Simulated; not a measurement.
# C8Ca4, r2SCAN: a self-consistent calculation at fixed positions

Program: an electronic-structure code (development build), plane waves with its own PAW datasets. The cell is strained, with displaced atoms. It was generated, and needn't be a real material.

## Input

Lengths are in Å, energies in eV and positions fractional. Keys for the starting density, mixing and convergence are left out.

```yaml
crystal:
  lattice:
    - [3.99680746, 5.78769791, 0.00970055]
    - [4.16768534, -5.9234642, -0.13718987]
    - [0.22237691, 0.17921412, -3.90826531]
  atoms:
    - { symbol: C, position: [0.31622931, 0.06405954, 0.82293161] }
    - { symbol: C, position: [0.68544423, 0.93605659, 0.19490895] }
    - { symbol: Ca, position: [0.51873006, 0.23303874, 0.28987126] }
    - { symbol: Ca, position: [0.48274006, 0.76778, 0.71347113] }
    - { symbol: Ca, position: [0.98894229, 0.7659225, 0.22311324] }
    - { symbol: Ca, position: [0.02014219, 0.23722236, 0.79934773] }
    - { symbol: C, position: [0.19359581, 0.94824349, 0.67149729] }
    - { symbol: C, position: [0.8096762, 0.06168394, 0.32323967] }
    - { symbol: C, position: [0.749811, 0.42554081, 0.67345651] }
    - { symbol: C, position: [0.25160961, 0.57163998, 0.32390752] }
    - { symbol: C, position: [0.74436326, 0.56900044, 0.80509852] }
    - { symbol: C, position: [0.25112847, 0.42402001, 0.19147397] }
kpoints:
  mp_grid: { grid: [3, 3, 5], shift: [0.5, 0.5, 0.5] }
magnetization:
  spin_polarized: false
scf:
  occupations: { method: gaussian, width: 0.0505 }
  lower_state_search: "off"
hamiltonian:
  pseudopotentials: { kind: paw }
  xc: r2scan
basis:
  ecutwfc: 500
```

## Result

- Free energy: -9299.5327 eV per cell, -774.9611 eV per atom (its zero depends on the PAW datasets)
- Energy extrapolated to zero smearing: -9299.5327 eV per cell
- Valence electrons: 72
- k-points at the start of the run: 23
- Spin: not polarised

Electrons near each atom are the smooth valence density's integral over a sphere (radii in Å: C 1.06, Ca 1.40). The spheres may overlap, only waves up to 11 Å⁻¹ are summed, and the values aren't ionic charges.

| Atom | Electrons |
|---|---|
| C 1 | 4.50 |
| C 2 | 4.52 |
| Ca 3 | 8.49 |
| Ca 4 | 8.48 |
| Ca 5 | 8.43 |
| Ca 6 | 8.46 |
| C 7 | 4.50 |
| C 8 | 4.51 |
| C 9 | 4.46 |
| C 10 | 4.41 |
| C 11 | 4.44 |
| C 12 | 4.41 |

Long-wave Fourier components of the smooth valence density, as its integral over the cell times exp(-iG·r), in electrons:

| h k l | d, Å | Re | Im |
|---|---|---|---|
| 0 1 0 | 6.791 | 3.84 | -0.45 |
| 1 0 0 | 6.579 | -0.51 | -0.40 |
| 1 -1 0 | 5.850 | -0.39 | -0.02 |
| 1 1 0 | 4.071 | -0.29 | -0.26 |
| 0 0 1 | 3.906 | -1.10 | -0.39 |
| 1 -2 0 | 3.565 | -0.01 | 0.03 |
| 1 0 1 | 3.481 | 5.46 | -0.83 |
| 2 -1 0 | 3.472 | 7.29 | -0.24 |
| 0 1 1 | 3.447 | 0.22 | -1.07 |
| 0 2 0 | 3.396 | -10.2 | 0.25 |
| 0 1 -1 | 3.328 | -0.09 | -0.56 |
| 1 -1 1 | 3.302 | -1.29 | 0.99 |
| 2 0 0 | 3.289 | 5.46 | -0.78 |
| 1 0 -1 | 3.249 | 2.10 | -0.10 |

This state isn't known to be the ground state.
